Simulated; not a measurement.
# F9Co3Cs3, PBE: a self-consistent calculation at fixed positions

Program: an electronic-structure code (development build), plane waves with its own PAW datasets. The cell is a slab in vacuum. It was generated, and needn't be a real material.

## Input

Lengths are in Å, energies in eV and positions fractional. Keys for the starting density, mixing and convergence are left out.

```yaml
crystal:
  lattice:
    - [8.334323, 0.0, 0.0]
    - [2.321198, -5.720346, 0.0]
    - [0.0, 0.0, 16.064843]
  atoms:
    - { symbol: F, position: [0.560767, 0.378852, 0.25666] }
    - { symbol: F, position: [0.618742, 0.071856, 0.13888] }
    - { symbol: F, position: [0.547506, 0.903055, 0.258238] }
    - { symbol: F, position: [0.172335, 0.337178, 0.28316] }
    - { symbol: F, position: [0.233145, 0.114037, 0.126038] }
    - { symbol: F, position: [0.26496, 0.568229, 0.137471] }
    - { symbol: Co, position: [0.414585, 0.211004, 0.189473] }
    - { symbol: Cs, position: [0.983264, 0.969563, 0.025637] }
    - { symbol: F, position: [0.880954, 0.713986, 0.213158] }
    - { symbol: F, position: [0.96665, 0.47525, 0.04459] }
    - { symbol: F, position: [0.896294, 0.252214, 0.212544] }
    - { symbol: Co, position: [0.071714, 0.380429, 0.142086] }
    - { symbol: Co, position: [0.74419, 0.071458, 0.230525] }
    - { symbol: Cs, position: [0.605662, 0.654268, 0.099095] }
    - { symbol: Cs, position: [0.208452, 0.834679, 0.297411] }
kpoints:
  mp_grid: { grid: [3, 3, 1], shift: [0.0, 0.0, 0.0] }
magnetization:
  spin_polarized: false
scf:
  occupations: { method: fermi_dirac }
  lower_state_search: "off"
hamiltonian:
  pseudopotentials: { kind: paw }
  xc: pbe
basis:
  ecutwfc: 420
```

## Result

- Free energy: -39665.7003 eV per cell, -2644.3800 eV per atom (its zero depends on the PAW datasets)
- Energy extrapolated to zero smearing: -39665.4208 eV per cell
- Valence electrons: 141
- k-points at the start of the run: 5
- Spin: not polarised

Electrons near each atom are the smooth valence density's integral over a sphere (radii in Å: F 0.96, Co 1.39, Cs 1.40). The spheres may overlap, only waves up to 11 Å⁻¹ are summed, and the values aren't ionic charges.

| Atom | Electrons |
|---|---|
| F 1 | 6.65 |
| F 2 | 6.80 |
| F 3 | 6.64 |
| F 4 | 6.60 |
| F 5 | 6.77 |
| F 6 | 6.64 |
| Co 7 | 16.66 |
| Cs 8 | 6.67 |
| F 9 | 6.63 |
| F 10 | 6.73 |
| F 11 | 6.64 |
| Co 12 | 17.23 |
| Co 13 | 16.78 |
| Cs 14 | 6.69 |
| Cs 15 | 6.69 |

Long-wave Fourier components of the smooth valence density, as its integral over the cell times exp(-iG·r), in electrons:

| h k l | d, Å | Re | Im |
|---|---|---|---|
| 0 0 1 | 16.065 | 53.2 | -112 |
| 0 0 2 | 8.032 | -56.3 | -62.0 |
| 1 0 0 | 7.723 | 6.03 | -1.25 |
| 1 0 1 | 6.960 | 11.4 | 3.03 |
| 1 0 -1 | 6.960 | 11.3 | -4.92 |
| 1 1 0 | 5.744 | -25.2 | 17.4 |
| 0 1 0 | 5.720 | 5.69 | -32.1 |
| 1 0 2 | 5.567 | 14.0 | -9.82 |
| 1 0 -2 | 5.567 | 20.1 | -2.08 |
| 1 1 1 | 5.409 | 3.74 | 21.9 |
| 1 1 -1 | 5.409 | -34.5 | -19.4 |
| 0 1 1 | 5.389 | -34.2 | -19.4 |
| 0 1 -1 | 5.389 | 25.3 | -4.45 |
| 0 0 3 | 5.355 | -38.4 | 21.0 |

This state isn't known to be the ground state.
